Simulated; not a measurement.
# Al2B2O6Ca8As4, a composed functional: a self-consistent calculation at fixed positions

Program: an electronic-structure code (development build), plane waves with its own PAW datasets. The cell is a stack of two films. It was generated, and needn't be a real material.

## Input

Lengths are in Å, energies in eV and positions fractional. Keys for the starting density, mixing and convergence are left out.

```yaml
crystal:
  lattice:
    - [4.967407, 0.031154, -0.036953]
    - [-0.028655, -4.507952, 0.020724]
    - [-0.138709, -0.084576, 18.874554]
  atoms:
    - { symbol: Al, position: [0.65051, 0.774165, 0.017273] }
    - { symbol: Al, position: [0.140578, 0.273906, 0.018138] }
    - { symbol: B, position: [0.083616, 0.777006, 0.11314] }
    - { symbol: B, position: [0.584125, 0.268841, 0.112642] }
    - { symbol: O, position: [0.071764, 0.46497, 0.111286] }
    - { symbol: O, position: [0.968108, 0.922447, 0.051361] }
    - { symbol: O, position: [0.179903, 0.936308, 0.172611] }
    - { symbol: O, position: [0.576051, 0.584438, 0.112331] }
    - { symbol: O, position: [0.68709, 0.123146, 0.175342] }
    - { symbol: O, position: [0.469129, 0.116344, 0.053679] }
    - { symbol: Ca, position: [0.648196, 0.825246, 0.249341] }
    - { symbol: Ca, position: [0.13931, 0.336553, 0.647504] }
    - { symbol: Ca, position: [0.151427, 0.330307, 0.251789] }
    - { symbol: Ca, position: [0.634192, 0.832837, 0.645666] }
    - { symbol: Ca, position: [0.146512, 0.82624, 0.386926] }
    - { symbol: Ca, position: [0.647963, 0.335754, 0.785219] }
    - { symbol: Ca, position: [0.645956, 0.328244, 0.512796] }
    - { symbol: Ca, position: [0.144486, 0.831301, 0.910173] }
    - { symbol: As, position: [0.133942, 0.830635, 0.541841] }
    - { symbol: As, position: [0.640643, 0.344942, 0.940324] }
    - { symbol: As, position: [0.650976, 0.33174, 0.358033] }
    - { symbol: As, position: [0.135677, 0.836947, 0.754531] }
kpoints:
  mp_grid: { grid: [4, 4, 1], shift: [0.5, 0.0, 0.5] }
magnetization:
  spin_polarized: false
scf:
  occupations: { method: fermi_dirac }
  lower_state_search: "off"
hamiltonian:
  pseudopotentials: { kind: paw }
  xc: { exchange: pbe, correlation: vwn5 }
basis:
  ecutwfc: 420
```

## Result

- Free energy: -39170.9307 eV per cell, -1780.4969 eV per atom (its zero depends on the PAW datasets)
- Energy extrapolated to zero smearing: -39170.8446 eV per cell
- Valence electrons: 188
- k-points at the start of the run: 8
- Spin: not polarised

Electrons near each atom are the smooth valence density's integral over a sphere (radii in Å: Al 1.40, B 1.15, O 0.95, Ca 1.40, As 1.40). The spheres may overlap, only waves up to 11 Å⁻¹ are summed, and the values aren't ionic charges.

| Atom | Electrons |
|---|---|
| Al 1 | 2.90 |
| Al 2 | 2.73 |
| B 3 | 4.76 |
| B 4 | 4.69 |
| O 5 | 5.87 |
| O 6 | 5.98 |
| O 7 | 5.81 |
| O 8 | 5.86 |
| O 9 | 5.88 |
| O 10 | 5.99 |
| Ca 11 | 8.80 |
| Ca 12 | 8.55 |
| Ca 13 | 8.45 |
| Ca 14 | 8.52 |
| Ca 15 | 8.41 |
| Ca 16 | 8.40 |
| Ca 17 | 8.41 |
| Ca 18 | 8.46 |
| As 19 | 14.14 |
| As 20 | 14.16 |
| As 21 | 14.12 |
| As 22 | 14.12 |

Long-wave Fourier components of the smooth valence density, as its integral over the cell times exp(-iG·r), in electrons:

| h k l | d, Å | Re | Im |
|---|---|---|---|
| 0 0 1 | 18.872 | 7.94 | -8.86 |
| 0 0 2 | 9.436 | -1.69 | -15.3 |
| 0 0 3 | 6.291 | 3.52 | -1.11 |
| 1 0 0 | 4.967 | 1.56 | 1.35 |
| 1 0 -1 | 4.821 | -16.2 | -1.47 |
| 1 0 1 | 4.786 | 3.50 | 14.8 |
| 0 0 4 | 4.718 | -2.44 | -3.58 |
| 0 1 0 | 4.508 | 6.38 | -0.59 |
| 1 0 -2 | 4.422 | 8.20 | 12.0 |
| 0 1 1 | 4.393 | -11.8 | -6.38 |
| 0 1 -1 | 4.375 | 11.0 | -9.54 |
| 1 0 2 | 4.369 | -13.7 | -5.29 |
| 0 1 2 | 4.082 | 8.67 | -13.4 |
| 0 1 -2 | 4.053 | -14.0 | 7.58 |

This state isn't known to be the ground state.
